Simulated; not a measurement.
# Pb2F2Br2, PBE: a self-consistent calculation at fixed positions

Program: an electronic-structure code (development build), plane waves with its own PAW datasets. The cell is a known structure type with other elements put in, then strained and with its atoms displaced. It was generated, and needn't be a real material.

## Input

Lengths are in Å, energies in eV and positions fractional. Keys for the starting density, mixing and convergence are left out.

```yaml
crystal:
  lattice:
    - [4.163111, -0.006436, -0.001348]
    - [-0.006436, 4.127417, -0.039339]
    - [-0.002376, -0.069348, 7.39452]
  atoms:
    - { symbol: Pb, position: [0.957628, 0.501864, 0.251393], spin: 0.1667 }
    - { symbol: Pb, position: [0.530155, 0.046542, 0.8004], spin: 0.1667 }
    - { symbol: F, position: [0.971125, 0.497982, 0.657229], spin: 0.1667 }
    - { symbol: F, position: [0.552729, 0.997643, 0.352594], spin: 0.1667 }
    - { symbol: Br, position: [0.029502, 0.009766, 0.995645], spin: 0.1667 }
    - { symbol: Br, position: [0.483237, 0.593093, 0.973824], spin: 0.1667 }
kpoints:
  mp_grid: { grid: [4, 4, 3], shift: [0.0, 0.0, 0.0] }
magnetization:
  spin_polarized: true
scf:
  occupations: { method: fermi_dirac, width: 0.0232 }
hamiltonian:
  pseudopotentials: { kind: paw }
  xc: pbe
basis:
  ecutwfc: 420
total_charge: 1.0
```

## Result

- Free energy: -30998.9134 eV per cell, -5166.4856 eV per atom (its zero depends on the PAW datasets)
- Energy extrapolated to zero smearing: -30998.9097 eV per cell
- Valence electrons: 55
- k-points at the start of the run: 26
- Spin: collinear, with every site's spin moment under 0.01 μB

Electrons near each atom are the smooth valence density's integral over a sphere (radii in Å: Pb 1.40, F 0.96, Br 1.40). The spheres may overlap, only waves up to 11 Å⁻¹ are summed, and the values aren't ionic charges.

| Atom | Electrons |
|---|---|
| Pb 1 | 11.71 |
| Pb 2 | 12.17 |
| F 3 | 6.54 |
| F 4 | 6.56 |
| Br 5 | 6.39 |
| Br 6 | 6.48 |

Long-wave Fourier components of the smooth valence density, as its integral over the cell times exp(-iG·r), in electrons:

| h k l | d, Å | Re | Im |
|---|---|---|---|
| 0 0 1 | 7.394 | 7.61 | 0.83 |
| 1 0 0 | 4.163 | 0.01 | 6.27 |
| 0 1 0 | 4.127 | 0.34 | -0.55 |
| 0 0 2 | 3.697 | -12.5 | 7.07 |
| 0 1 -1 | 3.633 | 0.67 | -5.45 |
| 1 0 -1 | 3.629 | -4.01 | 5.32 |
| 1 0 1 | 3.627 | -1.07 | -9.98 |
| 0 1 1 | 3.575 | 5.27 | 7.30 |
| 1 -1 0 | 2.935 | -19.9 | -0.39 |
| 1 1 0 | 2.926 | -18.9 | 0.28 |
| 0 1 -2 | 2.780 | 2.07 | -10.6 |
| 1 0 -2 | 2.765 | -0.28 | 9.76 |
| 1 0 2 | 2.763 | -3.17 | -18.4 |
| 1 -1 1 | 2.740 | 8.61 | 0.56 |

This state isn't known to be the ground state.
